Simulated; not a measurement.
# Na3EuO8Ga4, r2SCAN: a self-consistent calculation at fixed positions

Program: an electronic-structure code (development build), plane waves with its own PAW datasets. The cell is a crystal's, with a point defect. It was generated, and needn't be a real material.

## Input

Lengths are in Å, energies in eV and positions fractional. Keys for the starting density, mixing and convergence are left out.

```yaml
crystal:
  lattice:
    - [5.425797, 0.126058, -0.003802]
    - [0.165219, 7.319363, -0.072069]
    - [-0.003664, -0.052987, 5.473302]
  atoms:
    - { symbol: Na, position: [0.575376, 0.854931, 0.004716] }
    - { symbol: Na, position: [0.431818, 0.120548, 0.497086] }
    - { symbol: Eu, position: [0.914509, 0.392967, 0.505567] }
    - { symbol: Na, position: [0.094627, 0.626951, 0.989437] }
    - { symbol: O, position: [0.394325, 0.163531, 0.09684] }
    - { symbol: O, position: [0.616994, 0.836012, 0.574639] }
    - { symbol: O, position: [0.118494, 0.695432, 0.586355] }
    - { symbol: O, position: [0.853739, 0.353652, 0.078735] }
    - { symbol: O, position: [0.947533, 0.891452, 0.142138] }
    - { symbol: O, position: [0.047502, 0.071739, 0.663381] }
    - { symbol: O, position: [0.563498, 0.394312, 0.66904] }
    - { symbol: O, position: [0.457335, 0.599539, 0.184405] }
    - { symbol: Ga, position: [0.10008, 0.121656, 0.982186] }
    - { symbol: Ga, position: [0.917968, 0.86239, 0.497481] }
    - { symbol: Ga, position: [0.428466, 0.625227, 0.508082] }
    - { symbol: Ga, position: [0.533269, 0.36944, 0.984409] }
kpoints:
  mp_grid: { grid: [4, 3, 4], shift: [0.5, 0.0, 0.0] }
magnetization:
  spin_polarized: false
scf:
  occupations: { method: fermi_dirac }
  lower_state_search: standard
hamiltonian:
  pseudopotentials: { kind: paw }
  xc: r2scan
total_charge: 1
basis:
  ecutwfc: 500
```

## Result

- Free energy: -32966.6321 eV per cell, -2060.4145 eV per atom (its zero depends on the PAW datasets)
- Valence electrons: 143
- Spin: not polarised

Electrons near each atom are the smooth valence density's integral over a sphere (radii in Å: Na 1.40, Eu 1.40, O 0.95, Ga 1.40). The spheres may overlap, only waves up to 11 Å⁻¹ are summed, and the values aren't ionic charges.

| Atom | Electrons |
|---|---|
| Na 1 | 8.46 |
| Na 2 | 8.45 |
| Eu 3 | 14.82 |
| Na 4 | 8.51 |
| O 5 | 5.78 |
| O 6 | 5.80 |
| O 7 | 5.90 |
| O 8 | 5.72 |
| O 9 | 5.64 |
| O 10 | 5.75 |
| O 11 | 5.84 |
| O 12 | 5.74 |
| Ga 13 | 12.91 |
| Ga 14 | 13.83 |
| Ga 15 | 13.21 |
| Ga 16 | 13.42 |

Long-wave Fourier components of the smooth valence density, as its integral over the cell times exp(-iG·r), in electrons:

| h k l | d, Å | Re | Im |
|---|---|---|---|
| 0 1 0 | 7.312 | -5.44 | 0.01 |
| 0 0 1 | 5.473 | -5.91 | 2.94 |
| 1 0 0 | 5.422 | 0.93 | 1.20 |
| 1 1 0 | 4.454 | 13.0 | -1.98 |
| 0 1 -1 | 4.423 | 1.14 | -16.0 |
| 0 1 1 | 4.341 | 5.90 | -15.4 |
| 1 -1 0 | 4.263 | 13.0 | -4.71 |
| 1 0 -1 | 3.853 | -5.55 | -9.09 |
| 1 0 1 | 3.850 | -3.94 | -4.39 |
| 0 2 0 | 3.656 | -3.91 | 6.25 |
| 1 1 -1 | 3.476 | -0.43 | -3.84 |
| 1 1 1 | 3.433 | 2.00 | 2.66 |
| 1 -1 1 | 3.381 | 8.55 | -5.40 |
| 1 -1 -1 | 3.345 | 4.86 | -6.84 |

This state isn't known to be the ground state.
